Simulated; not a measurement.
# Cd2Al4Te8, r2SCAN: a self-consistent calculation at fixed positions

Program: an electronic-structure code (development build), plane waves with its own PAW datasets. The cell is a known structure type with other elements put in, then strained and with its atoms displaced. It was generated, and needn't be a real material.

## Input

Lengths are in Å, energies in eV and positions fractional. Keys for the starting density, mixing and convergence are left out.

```yaml
crystal:
  lattice:
    - [0.085878, 5.922979, 5.919159]
    - [6.054494, 0.18204, 5.822997]
    - [6.108428, 5.88075, 0.128107]
  atoms:
    - { symbol: Cd, position: [0.125881, 0.129338, 0.116188] }
    - { symbol: Cd, position: [0.871599, 0.872682, 0.869648] }
    - { symbol: Al, position: [0.495873, 0.497781, 0.501582] }
    - { symbol: Al, position: [0.997897, 0.503324, 0.497308] }
    - { symbol: Al, position: [0.504645, 0.491749, 0.994584] }
    - { symbol: Al, position: [0.492455, 0.008138, 0.496678] }
    - { symbol: Te, position: [0.267398, 0.252163, 0.272533] }
    - { symbol: Te, position: [0.287989, 0.73721, 0.734765] }
    - { symbol: Te, position: [0.274017, 0.264026, 0.70572] }
    - { symbol: Te, position: [0.735686, 0.29807, 0.732825] }
    - { symbol: Te, position: [0.712626, 0.259218, 0.267096] }
    - { symbol: Te, position: [0.732437, 0.743457, 0.729818] }
    - { symbol: Te, position: [0.264812, 0.70781, 0.259216] }
    - { symbol: Te, position: [0.745324, 0.734069, 0.291131] }
kpoints:
  mp_grid: { grid: [3, 3, 3], shift: [0.5, 0.5, 0.0] }
magnetization:
  spin_polarized: false
scf:
  occupations: { method: fermi_dirac }
  lower_state_search: "off"
hamiltonian:
  pseudopotentials: { kind: paw }
  xc: r2scan
basis:
  ecutwfc: 500
```

## Result

- Free energy: -74663.0210 eV per cell, -5333.0729 eV per atom (its zero depends on the PAW datasets)
- Energy extrapolated to zero smearing: -74663.0204 eV per cell
- Valence electrons: 180
- k-points at the start of the run: 14
- Spin: not polarised

Electrons near each atom are the smooth valence density's integral over a sphere (radii in Å: Cd 1.40, Al 1.40, Te 1.40). The spheres may overlap, only waves up to 11 Å⁻¹ are summed, and the values aren't ionic charges.

| Atom | Electrons |
|---|---|
| Cd 1 | 18.70 |
| Cd 2 | 18.69 |
| Al 3 | 1.94 |
| Al 4 | 1.95 |
| Al 5 | 1.92 |
| Al 6 | 2.02 |
| Te 7 | 14.23 |
| Te 8 | 14.21 |
| Te 9 | 14.24 |
| Te 10 | 14.24 |
| Te 11 | 14.22 |
| Te 12 | 14.21 |
| Te 13 | 14.22 |
| Te 14 | 14.22 |

Long-wave Fourier components of the smooth valence density, as the integral over the cell of the density times exp(-iG·r), in electrons:

| h k l | d, Å | Re | Im |
|---|---|---|---|
| 1 1 1 | 6.947 | -7.11 | -1.14 |
| 1 0 0 | 6.816 | 6.28 | 0.33 |
| 0 0 1 | 6.742 | 5.28 | 1.05 |
| 0 1 0 | 6.662 | 7.71 | -0.21 |
| 0 1 1 | 6.037 | -0.57 | 0.17 |
| 1 0 1 | 5.806 | 0.43 | -1.92 |
| 1 1 0 | 5.804 | -1.33 | 0.94 |
| 1 1 2 | 4.235 | -35.3 | -4.30 |
| 1 2 1 | 4.194 | -34.7 | -0.62 |
| 2 1 1 | 4.186 | -34.5 | 0.89 |
| 1 0 -1 | 4.174 | 34.7 | 0.03 |
| 1 -1 0 | 4.137 | 34.3 | -1.76 |
| 0 1 -1 | 4.028 | 34.3 | 0.36 |
| 1 2 2 | 3.656 | -16.9 | -2.05 |

This state isn't known to be the ground state.
